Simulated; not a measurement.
# C2Ca, PBE: a self-consistent calculation at fixed positions

Program: an electronic-structure code (development build), plane waves with its own PAW datasets. The system is an isolated atom, molecule or cluster in a periodic box.

## Input

Lengths are in Å, energies in eV and positions fractional. Keys for the starting density, mixing and convergence are left out.

```yaml
crystal:
  lattice:
    - [14.903833, 0.0, 0.0]
    - [0.0, 15.745612, 0.0]
    - [0.0, 0.0, 12.281912]
  atoms:
    - { symbol: C, position: [0.400937201, 0.379502621, 0.513471439] }
    - { symbol: Ca, position: [0.505025399, 0.495624107, 0.494404738] }
    - { symbol: C, position: [0.599062799, 0.620497379, 0.486528561] }
kpoints:
  mp_grid: { grid: [1, 1, 1], shift: [0.0, 0.0, 0.0] }
magnetization:
  spin_polarized: false
scf:
  occupations: { method: fermi_dirac }
  lower_state_search: "off"
hamiltonian:
  pseudopotentials: { kind: paw }
  xc: pbe
basis:
  ecutwfc: 420
```

## Result

- Free energy: -2304.2663 eV per cell, -768.0888 eV per atom (its zero depends on the PAW datasets)
- Energy extrapolated to zero smearing: -2304.0303 eV per cell
- Valence electrons: 18
- k-points at the start of the run: 1
- Spin: not polarised

Electrons near each atom are the smooth valence density's integral over a sphere (radii in Å: C 1.06, Ca 1.40). The spheres may overlap, only waves up to 11 Å⁻¹ are summed, and the values aren't ionic charges.

| Atom | Electrons |
|---|---|
| C 1 | 3.06 |
| Ca 2 | 8.50 |
| C 3 | 3.06 |

Long-wave Fourier components of the smooth valence density, as its integral over the cell times exp(-iG·r), in electrons:

| h k l | d, Å | Re | Im |
|---|---|---|---|
| 0 1 0 | 15.746 | -15.2 | -0.24 |
| 1 0 0 | 14.904 | -15.9 | 0.28 |
| 0 0 1 | 12.282 | -17.3 | -0.31 |
| 1 1 0 | 10.824 | 10.3 | -0.03 |
| 1 -1 0 | 10.824 | 17.0 | -0.52 |
| 0 1 1 | 9.684 | 15.1 | 0.54 |
| 0 1 -1 | 9.684 | 14.1 | -0.06 |
| 1 0 1 | 9.478 | 15.7 | 0.03 |
| 1 0 -1 | 9.478 | 14.9 | -0.57 |
| 1 1 1 | 8.120 | -10.6 | -0.26 |
| 1 1 -1 | 8.120 | -9.30 | 0.32 |
| 1 -1 1 | 8.120 | -16.3 | 0.20 |
| 1 -1 -1 | 8.120 | -16.4 | 0.80 |
| 0 2 0 | 7.873 | 8.85 | 0.45 |

This state isn't known to be the ground state.
